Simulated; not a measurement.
# CoS4Au2Ge, r2SCAN: a self-consistent calculation at fixed positions

Program: an electronic-structure code (development build), plane waves with its own PAW datasets. The cell is a known structure type with other elements put in, then strained and with its atoms displaced. It was generated, and needn't be a real material.

## Input

Lengths are in Å, energies in eV and positions fractional. Keys for the starting density, mixing and convergence are left out.

```yaml
crystal:
  lattice:
    - [0.019109, 5.437083, 0.055213]
    - [5.429563, 0.019109, -0.034148]
    - [2.758096, 2.673511, -5.306213]
  atoms:
    - { symbol: Co, position: [0.008171, 0.045223, 0.989186] }
    - { symbol: S, position: [0.393467, 0.373892, 0.758305] }
    - { symbol: S, position: [0.620945, 0.112058, 0.259915] }
    - { symbol: S, position: [0.86334, 0.872253, 0.726275] }
    - { symbol: S, position: [0.127703, 0.575618, 0.262609] }
    - { symbol: Au, position: [0.763672, 0.272261, 0.479075] }
    - { symbol: Au, position: [0.271678, 0.755428, 0.512393] }
    - { symbol: Ge, position: [0.533913, 0.49459, 0.974846] }
kpoints:
  mp_grid: { grid: [4, 4, 4], shift: [0.5, 0.5, 0.0] }
magnetization:
  spin_polarized: false
scf:
  occupations: { method: methfessel_paxton, width: 0.2856 }
  lower_state_search: "off"
hamiltonian:
  pseudopotentials: { kind: paw }
  xc: r2scan
basis:
  ecutwfc: 500
```

## Result

- Free energy: -39382.3684 eV per cell, -4922.7960 eV per atom (its zero depends on the PAW datasets)
- Energy extrapolated to zero smearing: -39382.3630 eV per cell
- Valence electrons: 93
- k-points at the start of the run: 32
- Spin: not polarised

Electrons near each atom are the smooth valence density's integral over a sphere (radii in Å: Co 1.39, S 1.32, Au 1.40, Ge 1.40). The spheres may overlap, only waves up to 11 Å⁻¹ are summed, and the values aren't ionic charges.

| Atom | Electrons |
|---|---|
| Co 1 | 16.36 |
| S 2 | 5.71 |
| S 3 | 5.70 |
| S 4 | 5.59 |
| S 5 | 5.63 |
| Au 6 | 18.40 |
| Au 7 | 18.19 |
| Ge 8 | 13.24 |

Long-wave Fourier components of the smooth valence density, as its integral over the cell times exp(-iG·r), in electrons:

| h k l | d, Å | Re | Im |
|---|---|---|---|
| 0 0 1 | 5.316 | -5.89 | 1.97 |
| 1 0 0 | 4.881 | 2.02 | 2.22 |
| 0 1 1 | 4.860 | 0.13 | -5.47 |
| 0 1 0 | 4.810 | 0.39 | -5.15 |
| 1 0 1 | 4.800 | 5.88 | -0.49 |
| 1 1 1 | 3.855 | -3.19 | 1.47 |
| 1 -1 0 | 3.828 | -3.61 | 2.38 |
| 1 -1 -1 | 3.141 | 44.8 | -14.0 |
| 1 1 0 | 3.129 | 44.5 | 0.16 |
| 1 1 2 | 3.113 | 46.4 | -15.4 |
| 1 -1 1 | 3.072 | 46.6 | 13.4 |
| 1 0 -1 | 2.997 | 1.82 | 2.21 |
| 0 1 2 | 2.985 | 8.22 | -5.61 |
| 0 1 -1 | 2.950 | 6.17 | -4.23 |

This state isn't known to be the ground state.
